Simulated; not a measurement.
# CH4, a composed functional: a self-consistent calculation at fixed positions

Program: an electronic-structure code (development build), plane waves with its own PAW datasets. The system is an isolated atom, molecule or cluster in a periodic box.

## Input

Lengths are in Å, energies in eV and positions fractional. Keys for the starting density, mixing and convergence are left out.

```yaml
crystal:
  lattice:
    - [10.339089, 0.0, 0.0]
    - [0.0, 10.08553, 0.0]
    - [0.0, 0.0, 10.443115]
  atoms:
    - { symbol: C, position: [0.492842045, 0.515473795, 0.482699716] }
    - { symbol: H, position: [0.576162815, 0.56114454, 0.436989264] }
    - { symbol: H, position: [0.443711699, 0.4344928, 0.419615259] }
    - { symbol: H, position: [0.423837185, 0.5655072, 0.506065127] }
    - { symbol: H, position: [0.529256432, 0.448403991, 0.580384741] }
kpoints:
  mp_grid: { grid: [1, 1, 1], shift: [0.0, 0.0, 0.0] }
magnetization:
  spin_polarized: false
scf:
  occupations: { method: fermi_dirac }
  lower_state_search: "off"
hamiltonian:
  pseudopotentials: { kind: paw }
  xc: { exchange: r2scan, correlation: pbesol }
basis:
  ecutwfc: 500
```

## Result

- Free energy: -317.1011 eV per cell, -63.4202 eV per atom (its zero depends on the PAW datasets)
- Energy extrapolated to zero smearing: -317.1011 eV per cell
- Valence electrons: 8
- k-points at the start of the run: 1
- Spin: not polarised

Electrons near each atom are the smooth valence density's integral over a sphere (radii in Å: C 1.06, H 0.66). The spheres may overlap, only waves up to 11 Å⁻¹ are summed, and the values aren't ionic charges.

| Atom | Electrons |
|---|---|
| C 1 | 4.57 |
| H 2 | 0.88 |
| H 3 | 0.80 |
| H 4 | 1.16 |
| H 5 | 0.69 |

Long-wave Fourier components of the smooth valence density, as its integral over the cell times exp(-iG·r), in electrons:

| h k l | d, Å | Re | Im |
|---|---|---|---|
| 0 0 1 | 10.443 | -7.35 | -0.74 |
| 1 0 0 | 10.339 | -7.41 | -0.32 |
| 0 1 0 | 10.085 | -7.37 | 0.41 |
| 1 0 1 | 7.347 | 6.73 | 0.98 |
| 1 0 -1 | 7.347 | 6.89 | -0.35 |
| 0 1 1 | 7.255 | 6.90 | 0.23 |
| 0 1 -1 | 7.255 | 6.68 | -1.12 |
| 1 1 0 | 7.220 | 6.80 | -0.07 |
| 1 -1 0 | 7.220 | 6.88 | 0.64 |
| 1 1 1 | 5.939 | -6.31 | -0.38 |
| 1 1 -1 | 5.939 | -6.25 | 0.58 |
| 1 -1 1 | 5.939 | -6.14 | -1.40 |
| 1 -1 -1 | 5.939 | -6.49 | 0.06 |
| 0 0 2 | 5.222 | 5.71 | 1.26 |

This state isn't known to be the ground state.
